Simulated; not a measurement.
# ZrH2S3, a composed functional: a self-consistent calculation at fixed positions

Program: an electronic-structure code (development build), plane waves with its own PAW datasets. The system is an isolated atom, molecule or cluster in a periodic box.

## Input

Lengths are in Å, energies in eV and positions fractional. Keys for the starting density, mixing and convergence are left out.

```yaml
crystal:
  lattice:
    - [12.997186, 0.0, 0.0]
    - [0.0, 11.131774, 0.0]
    - [0.0, 0.0, 11.657223]
  atoms:
    - { symbol: Zr, position: [0.503400909, 0.489015344, 0.439109959] }
    - { symbol: H, position: [0.53560005, 0.640725046, 0.386698022] }
    - { symbol: H, position: [0.461769225, 0.359274954, 0.343080663] }
    - { symbol: S, position: [0.514693865, 0.440989887, 0.656919337] }
    - { symbol: S, position: [0.307710287, 0.543972516, 0.475331194] }
    - { symbol: S, position: [0.692289713, 0.44059838, 0.424971519] }
kpoints:
  mp_grid: { grid: [1, 1, 1], shift: [0, 0, 0] }
magnetization:
  spin_polarized: false
scf:
  occupations: { method: methfessel_paxton, width: 0.0249 }
hamiltonian:
  pseudopotentials: { kind: paw }
  xc:
    exchange: hjs_pbesol
    correlation: pbesol
    exx: { coeff: 0.324, omega: 0.273 }
basis:
  ecutwfc: 420
```

## Result

- Free energy: -6852.4311 eV per cell, -1142.0719 eV per atom (its zero depends on the PAW datasets)
- Valence electrons: 32
- k-points at the start of the run: 1
- Spin: not polarised

Electrons near each atom are the smooth valence density's integral over a sphere (radii in Å: Zr 1.40, H 0.66, S 1.32). The spheres may overlap, only waves up to 11 Å⁻¹ are summed, and the values aren't ionic charges.

| Atom | Electrons |
|---|---|
| Zr 1 | 9.89 |
| H 2 | 0.63 |
| H 3 | 0.61 |
| S 4 | 4.87 |
| S 5 | 4.89 |
| S 6 | 4.95 |

Long-wave Fourier components of the smooth valence density, as its integral over the cell times exp(-iG·r), in electrons:

| h k l | d, Å | Re | Im |
|---|---|---|---|
| 1 0 0 | 12.997 | -23.0 | 0.76 |
| 0 0 1 | 11.657 | -25.5 | -4.39 |
| 0 1 0 | 11.132 | -28.3 | -3.35 |
| 1 0 1 | 8.678 | 18.9 | 2.04 |
| 1 0 -1 | 8.678 | 16.6 | -2.13 |
| 1 1 0 | 8.455 | 23.4 | 2.33 |
| 1 -1 0 | 8.455 | 17.3 | -3.38 |
| 0 1 1 | 8.051 | 23.2 | 5.58 |
| 0 1 -1 | 8.051 | 22.3 | -1.83 |
| 1 1 1 | 6.844 | -20.4 | -3.98 |
| 1 1 -1 | 6.844 | -16.7 | 0.58 |
| 1 -1 1 | 6.844 | -13.2 | 0.38 |
| 1 -1 -1 | 6.844 | -13.0 | 2.60 |
| 2 0 0 | 6.499 | 8.90 | -1.32 |

This state isn't known to be the ground state.
